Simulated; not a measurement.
# SnNi2Tb, a composed functional: a self-consistent calculation at fixed positions

Program: an electronic-structure code (development build), plane waves with its own PAW datasets. The cell is a known structure type with other elements put in, then strained and with its atoms displaced. It was generated, and needn't be a real material.

## Input

Lengths are in Å, energies in eV and positions fractional. Keys for the starting density, mixing and convergence are left out.

```yaml
crystal:
  lattice:
    - [-0.008314, 3.19878, 3.210423]
    - [3.193697, -0.00152, 3.203629]
    - [3.195085, 3.193374, -0.002908]
  atoms:
    - { symbol: Sn, position: [0.974787, 0.020874, 0.986258] }
    - { symbol: Ni, position: [0.225354, 0.278985, 0.277567] }
    - { symbol: Ni, position: [0.74033, 0.779469, 0.746151] }
    - { symbol: Tb, position: [0.455734, 0.485375, 0.558746] }
kpoints:
  mp_grid: { grid: [5, 5, 5], shift: [0.0, 0.0, 0.5] }
magnetization:
  spin_polarized: false
scf:
  occupations: { method: fermi_dirac }
  lower_state_search: standard
hamiltonian:
  pseudopotentials: { kind: paw }
  xc: { exchange: r2scan, correlation: pbesol }
basis:
  ecutwfc: 500
```

## Result

- Free energy: -27711.2349 eV per cell, -6927.8087 eV per atom (its zero depends on the PAW datasets)
- Energy extrapolated to zero smearing: -27711.1720 eV per cell
- Valence electrons: 69
- k-points at the start of the run: 63
- Spin: not polarised

Electrons near each atom are the smooth valence density's integral over a sphere (radii in Å: Sn 1.40, Ni 1.38, Tb 1.40). The spheres may overlap, only waves up to 11 Å⁻¹ are summed, and the values aren't ionic charges.

| Atom | Electrons |
|---|---|
| Sn 1 | 12.47 |
| Ni 2 | 17.72 |
| Ni 3 | 17.71 |
| Tb 4 | 17.07 |

Long-wave Fourier components of the smooth valence density, as its integral over the cell times exp(-iG·r), in electrons:

| h k l | d, Å | Re | Im |
|---|---|---|---|
| 1 0 0 | 3.704 | -1.98 | -2.01 |
| 0 0 1 | 3.696 | -5.84 | 5.88 |
| 0 1 0 | 3.694 | -3.75 | -2.50 |
| 1 1 1 | 3.692 | -2.35 | 0.85 |
| 1 1 0 | 3.208 | -8.13 | 6.81 |
| 0 1 1 | 3.199 | -6.84 | 3.47 |
| 1 0 1 | 3.197 | -7.69 | 0.06 |
| 1 0 -1 | 2.269 | 35.7 | 9.94 |
| 2 1 1 | 2.266 | 37.5 | 3.06 |
| 1 -1 0 | 2.264 | 36.6 | 10.0 |
| 0 1 -1 | 2.263 | 36.7 | 0.10 |
| 1 2 1 | 2.262 | 36.7 | -6.89 |
| 1 1 2 | 2.259 | 36.5 | -7.08 |
| 2 1 0 | 1.936 | -2.88 | -3.54 |

This state isn't known to be the ground state.
